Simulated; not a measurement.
# P2Cu2Th, PBE: a self-consistent calculation at fixed positions

Program: an electronic-structure code (development build), plane waves with its own PAW datasets. The cell is strained, with displaced atoms. It was generated, and needn't be a real material.

## Input

Lengths are in Å, energies in eV and positions fractional. Keys for the starting density, mixing and convergence are left out.

```yaml
crystal:
  lattice:
    - [2.109262, 3.537954, 0.000348]
    - [-1.826132, 3.374489, -0.09649]
    - [0.155522, -0.089146, 6.300594]
  atoms:
    - { symbol: P, position: [0.331525, 0.319703, 0.263909] }
    - { symbol: P, position: [0.716744, 0.646668, 0.731319] }
    - { symbol: Cu, position: [0.291933, 0.397058, 0.655106] }
    - { symbol: Cu, position: [0.716893, 0.600392, 0.36225] }
    - { symbol: Th, position: [0.021435, 0.010855, 0.995874] }
kpoints:
  mp_grid: { grid: [5, 6, 3], shift: [0.0, 0.5, 0.5] }
magnetization:
  spin_polarized: false
scf:
  occupations: { method: cold, width: 0.0292 }
  lower_state_search: "off"
hamiltonian:
  pseudopotentials: { kind: paw }
  xc: pbe
basis:
  ecutwfc: 420
```

## Result

- Free energy: -27998.3916 eV per cell, -5599.6783 eV per atom (its zero depends on the PAW datasets)
- Energy extrapolated to zero smearing: -27998.3916 eV per cell
- Valence electrons: 60
- k-points at the start of the run: 45
- Spin: not polarised

Electrons near each atom are the smooth valence density's integral over a sphere (radii in Å: P 1.39, Cu 1.40, Th 1.40). The spheres may overlap, only waves up to 11 Å⁻¹ are summed, and the values aren't ionic charges.

| Atom | Electrons |
|---|---|
| P 1 | 4.90 |
| P 2 | 5.09 |
| Cu 3 | 18.93 |
| Cu 4 | 18.84 |
| Th 5 | 8.71 |

Long-wave Fourier components of the smooth valence density, as its integral over the cell times exp(-iG·r), in electrons:

| h k l | d, Å | Re | Im |
|---|---|---|---|
| 0 0 1 | 6.293 | -13.2 | 1.39 |
| 1 0 0 | 3.538 | -3.83 | -0.23 |
| 1 1 0 | 3.446 | -10.2 | -0.65 |
| 0 1 0 | 3.292 | -22.0 | -0.76 |
| 0 0 2 | 3.146 | -7.64 | 0.98 |
| 1 0 1 | 3.124 | 27.5 | -2.19 |
| 1 1 -1 | 3.063 | 29.5 | 0.26 |
| 1 0 -1 | 3.045 | -11.1 | -1.76 |
| 0 1 -1 | 2.989 | 7.35 | -0.05 |
| 1 1 1 | 2.984 | -7.69 | 0.31 |
| 0 1 1 | 2.850 | 28.0 | -1.78 |
| 1 0 2 | 2.387 | -19.3 | 2.78 |
| 1 1 -2 | 2.360 | -16.5 | -2.42 |
| 0 1 -2 | 2.343 | 22.7 | 2.18 |

This state isn't known to be the ground state.
